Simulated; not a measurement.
# NGa, r2SCAN: a self-consistent calculation at fixed positions

Program: an electronic-structure code (development build), plane waves with its own PAW datasets. The system is an isolated atom, molecule or cluster in a periodic box.

## Input

Lengths are in Å, energies in eV and positions fractional. Keys for the starting density, mixing and convergence are left out.

```yaml
crystal:
  lattice:
    - [10.905836, 0.0, 0.0]
    - [0.0, 10.905836, 0.0]
    - [0.0, 0.0, 10.905836]
  atoms:
    - { symbol: "N", position: [0.5, 0.5, 0.42727525], spin: 2.0 }
    - { symbol: Ga, position: [0.5, 0.5, 0.57272475], spin: 2.0 }
kpoints:
  mp_grid: { grid: [1, 1, 1], shift: [0.0, 0.0, 0.0] }
magnetization:
  spin_polarized: true
scf:
  occupations: { method: gaussian, width: 0.16 }
hamiltonian:
  pseudopotentials: { kind: paw }
  xc: r2scan
basis:
  ecutwfc: 500
```

## Result

- Free energy: -4168.9379 eV per cell, -2084.4690 eV per atom (its zero depends on the PAW datasets)
- Energy extrapolated to zero smearing: -4168.9379 eV per cell
- Valence electrons: 18
- k-points at the start of the run: 1 (the crystal's symmetry wasn't imposed)
- Spin: collinear
- Total spin moment of the cell: about 2.0 μB

Electrons near each atom are the smooth valence density's integral over a sphere (radii in Å: N 1.02, Ga 1.40). The spheres may overlap, only waves up to 11 Å⁻¹ are summed, and the values aren't ionic charges. The spin moments are the program's own, from other spheres that don't overlap.

| Atom | Electrons | Spin moment, μB |
|---|---|---|
| N 1 | 4.69 | 0.85 |
| Ga 2 | 12.65 | 0.05 |

Long-wave Fourier components of the smooth valence density, as its integral over the cell times exp(-iG·r), in electrons:

| h k l | d, Å | Re | Im |
|---|---|---|---|
| 0 0 1 | 10.906 | -15.5 | 3.15 |
| 0 1 0 | 10.906 | -17.4 | 0.00 |
| 1 0 0 | 10.906 | -17.4 | 0.00 |
| 0 1 1 | 7.712 | 15.1 | -3.08 |
| 0 1 -1 | 7.712 | 15.1 | 3.08 |
| 1 0 1 | 7.712 | 15.1 | -3.08 |
| 1 0 -1 | 7.712 | 15.1 | 3.08 |
| 1 1 0 | 7.712 | 16.9 | 0.00 |
| 1 -1 0 | 7.712 | 16.8 | 0.00 |
| 1 1 1 | 6.296 | -14.7 | 3.00 |
| 1 1 -1 | 6.296 | -14.7 | -3.00 |
| 1 -1 1 | 6.296 | -14.5 | 3.02 |
| 1 -1 -1 | 6.296 | -14.5 | -3.02 |
| 0 0 2 | 5.453 | 9.52 | -5.17 |

This state isn't known to be the ground state.
